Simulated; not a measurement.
# Ge4Hg3CoLa2, PBE: a self-consistent calculation at fixed positions

Program: an electronic-structure code (development build), plane waves with its own PAW datasets. The cell is a crystal's, with a point defect. It was generated, and needn't be a real material.

## Input

Lengths are in Å, energies in eV and positions fractional. Keys for the starting density, mixing and convergence are left out.

```yaml
crystal:
  lattice:
    - [-0.057465, 4.505616, -0.009699]
    - [4.670695, -0.058721, -0.046546]
    - [2.422207, 2.248059, -11.63867]
  atoms:
    - { symbol: Ge, position: [0.556505, 0.285353, 0.30108] }
    - { symbol: Ge, position: [0.444041, 0.661222, 0.686837] }
    - { symbol: Hg, position: [0.98891, 0.635979, 0.557855] }
    - { symbol: Hg, position: [0.116113, 0.360664, 0.441716] }
    - { symbol: Co, position: [0.520626, 0.302275, 0.546315] }
    - { symbol: Hg, position: [0.551093, 0.794456, 0.446775] }
    - { symbol: La, position: [0.147468, 0.921879, 0.170727] }
    - { symbol: La, position: [0.849112, 0.089557, 0.828638] }
    - { symbol: Ge, position: [0.707278, 0.517799, 0.074686] }
    - { symbol: Ge, position: [0.303603, 0.529947, 0.921455] }
kpoints:
  mp_grid: { grid: [4, 4, 2], shift: [0.0, 0.0, 0.0] }
magnetization:
  spin_polarized: false
scf:
  occupations: { method: fermi_dirac }
  lower_state_search: "off"
hamiltonian:
  pseudopotentials: { kind: paw }
  xc: pbe
basis:
  ecutwfc: 420
```

## Result

- Free energy: -76242.1476 eV per cell, -7624.2148 eV per atom (its zero depends on the PAW datasets)
- Energy extrapolated to zero smearing: -76242.0360 eV per cell
- Valence electrons: 155
- k-points at the start of the run: 20
- Spin: not polarised

Electrons near each atom are the smooth valence density's integral over a sphere (radii in Å: Ge 1.40, Hg 1.40, Co 1.39, La 1.40). The spheres may overlap, only waves up to 11 Å⁻¹ are summed, and the values aren't ionic charges.

| Atom | Electrons |
|---|---|
| Ge 1 | 12.98 |
| Ge 2 | 12.85 |
| Hg 3 | 19.37 |
| Hg 4 | 19.39 |
| Co 5 | 16.81 |
| Hg 6 | 18.97 |
| La 7 | 8.10 |
| La 8 | 8.06 |
| Ge 9 | 12.73 |
| Ge 10 | 12.72 |

Long-wave Fourier components of the smooth valence density, as its integral over the cell times exp(-iG·r), in electrons:

| h k l | d, Å | Re | Im |
|---|---|---|---|
| 0 0 1 | 11.609 | -46.0 | -1.66 |
| 0 0 2 | 5.804 | 39.4 | 1.18 |
| 0 1 1 | 4.595 | -5.96 | -4.80 |
| 0 1 0 | 4.560 | -41.4 | 2.71 |
| 1 0 1 | 4.426 | 13.0 | 4.79 |
| 1 0 0 | 4.418 | -22.9 | -2.17 |
| 0 1 2 | 4.034 | -10.9 | 11.8 |
| 0 1 -1 | 3.963 | 20.9 | 8.17 |
| 1 0 2 | 3.901 | 14.7 | -4.45 |
| 1 0 -1 | 3.885 | 1.17 | 0.97 |
| 0 0 3 | 3.870 | -19.9 | 0.48 |
| 0 1 3 | 3.326 | 1.59 | -4.28 |
| 1 -1 0 | 3.284 | 2.54 | 3.66 |
| 0 1 -2 | 3.260 | -37.5 | -3.52 |

This state isn't known to be the ground state.
